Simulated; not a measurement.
# Ag6O4Zn2, PBE: a self-consistent calculation at fixed positions

Program: an electronic-structure code (development build), plane waves with its own PAW datasets. The cell is a known structure type with other elements put in, then strained and with its atoms displaced. It was generated, and needn't be a real material.

## Input

Lengths are in Å, energies in eV and positions fractional. Keys for the starting density, mixing and convergence are left out.

```yaml
crystal:
  lattice:
    - [0.011403, -0.067977, 5.779025]
    - [6.028587, 0.086807, 0.011964]
    - [3.080846, 5.030092, -2.942894]
  atoms:
    - { symbol: Ag, position: [0.493475, 0.000264, 0.502626] }
    - { symbol: Ag, position: [0.009607, 0.005091, 0.504794] }
    - { symbol: Ag, position: [0.000623, 0.505221, 0.500747] }
    - { symbol: Ag, position: [0.482636, 0.486563, 0.497161] }
    - { symbol: O, position: [0.089338, 0.246004, 0.171954] }
    - { symbol: O, position: [0.894673, 0.767099, 0.807745] }
    - { symbol: O, position: [0.400804, 0.440733, 0.807713] }
    - { symbol: O, position: [0.59328, 0.570578, 0.190226] }
    - { symbol: Ag, position: [0.996053, 0.001719, 0.012056] }
    - { symbol: Ag, position: [0.499878, 0.002807, 0.000894] }
    - { symbol: Zn, position: [0.263486, 0.512293, 0.999879] }
    - { symbol: Zn, position: [0.752632, 0.503584, 0.994665] }
kpoints:
  mp_grid: { grid: [4, 4, 4], shift: [0.5, 0.0, 0.5] }
magnetization:
  spin_polarized: false
scf:
  occupations: { method: cold, width: 0.1184 }
  lower_state_search: "off"
hamiltonian:
  pseudopotentials: { kind: paw }
  xc: pbe
basis:
  ecutwfc: 420
```

## Result

- Free energy: -54444.0305 eV per cell, -4537.0025 eV per atom (its zero depends on the PAW datasets)
- Energy extrapolated to zero smearing: -54444.0290 eV per cell
- Valence electrons: 162
- k-points at the start of the run: 32
- Spin: not polarised

Electrons near each atom are the smooth valence density's integral over a sphere (radii in Å: Ag 1.40, O 0.95, Zn 1.40). The spheres may overlap, only waves up to 11 Å⁻¹ are summed, and the values aren't ionic charges.

| Atom | Electrons |
|---|---|
| Ag 1 | 18.13 |
| Ag 2 | 18.04 |
| Ag 3 | 18.10 |
| Ag 4 | 18.06 |
| O 5 | 5.66 |
| O 6 | 5.65 |
| O 7 | 5.66 |
| O 8 | 5.65 |
| Ag 9 | 18.04 |
| Ag 10 | 18.02 |
| Zn 11 | 11.90 |
| Zn 12 | 11.89 |

Long-wave Fourier components of the smooth valence density, as its integral over the cell times exp(-iG·r), in electrons:

| h k l | d, Å | Re | Im |
|---|---|---|---|
| 0 1 1 | 5.216 | 2.65 | 1.05 |
| 0 1 0 | 5.083 | 2.68 | -0.48 |
| 1 0 -1 | 5.043 | -0.17 | 4.21 |
| 0 0 1 | 4.950 | -3.41 | -0.10 |
| 1 0 0 | 4.939 | -0.67 | -2.75 |
| 1 1 0 | 4.180 | 0.99 | 1.70 |
| 1 -1 -1 | 4.161 | 0.55 | 2.74 |
| 1 -1 -2 | 3.245 | -15.3 | 0.97 |
| 1 1 1 | 3.198 | -12.9 | -2.64 |
| 1 1 -1 | 3.189 | 15.0 | -0.42 |
| 1 -1 0 | 3.128 | 14.6 | 0.23 |
| 0 2 1 | 3.013 | -16.7 | -2.83 |
| 0 1 2 | 2.931 | 9.46 | -5.46 |
| 1 0 -2 | 2.896 | 0.90 | 0.33 |

This state isn't known to be the ground state.
